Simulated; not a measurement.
# PbAgLi2, a composed functional: a self-consistent calculation at fixed positions

Program: an electronic-structure code (development build), plane waves with its own PAW datasets. The cell is a known structure type with other elements put in, at an estimated volume. It was generated, and needn't be a real material.

## Input

Lengths are in Å, energies in eV and positions fractional. Keys for the starting density, mixing and convergence are left out.

```yaml
crystal:
  lattice:
    - [0.0, 3.266556, 3.266556]
    - [3.266556, 0.0, 3.266556]
    - [3.266556, 3.266556, 0.0]
  atoms:
    - { symbol: Pb, position: [0.5, 0.5, 0.5] }
    - { symbol: Ag, position: [0.0, 0.0, 0.0] }
    - { symbol: Li, position: [0.25, 0.25, 0.25] }
    - { symbol: Li, position: [0.75, 0.75, 0.75] }
kpoints:
  mp_grid: { grid: [5, 5, 5], shift: [0.0, 0.0, 0.0] }
magnetization:
  spin_polarized: false
scf:
  occupations: { method: fermi_dirac, width: 0.0646 }
  lower_state_search: "off"
hamiltonian:
  pseudopotentials: { kind: paw }
  xc:
    exchange: { pbe: { weight: 1.0, kappa: 0.505, mu: 0.1087 } }
    correlation: lyp
basis:
  ecutwfc: 420
```

## Result

- Free energy: -19592.1780 eV per cell, -4898.0445 eV per atom (its zero depends on the PAW datasets)
- Energy extrapolated to zero smearing: -19592.1702 eV per cell
- Valence electrons: 39
- k-points at the start of the run: 10
- Spin: not polarised

Electrons near each atom are the smooth valence density's integral over a sphere (radii in Å: Pb 1.40, Ag 1.40, Li 1.40). The spheres may overlap, only waves up to 11 Å⁻¹ are summed, and the values aren't ionic charges.

| Atom | Electrons |
|---|---|
| Pb 1 | 12.13 |
| Ag 2 | 18.03 |
| Li 3 | 2.84 |
| Li 4 | 2.84 |

Long-wave Fourier components of the smooth valence density, as the integral over the cell of the density times exp(-iG·r), in electrons:

| h k l | d, Å | Re | Im |
|---|---|---|---|
| 0 0 1 | 3.772 | 5.32 | 0.00 |
| 0 1 0 | 3.772 | 5.32 | 0.00 |
| 1 0 0 | 3.772 | 5.32 | 0.00 |
| 1 1 1 | 3.772 | 5.32 | 0.00 |
| 0 1 1 | 3.267 | 17.6 | 0.00 |
| 1 0 1 | 3.267 | 17.6 | 0.00 |
| 1 1 0 | 3.267 | 17.6 | 0.00 |
| 0 1 -1 | 2.310 | 18.5 | 0.00 |
| 1 0 -1 | 2.310 | 18.5 | 0.00 |
| 1 1 2 | 2.310 | 18.5 | 0.00 |
| 1 -1 0 | 2.310 | 18.5 | 0.00 |
| 1 2 1 | 2.310 | 18.5 | 0.00 |
| 2 1 1 | 2.310 | 18.5 | 0.00 |
| 0 1 2 | 1.970 | 4.05 | 0.00 |

This state isn't known to be the ground state.
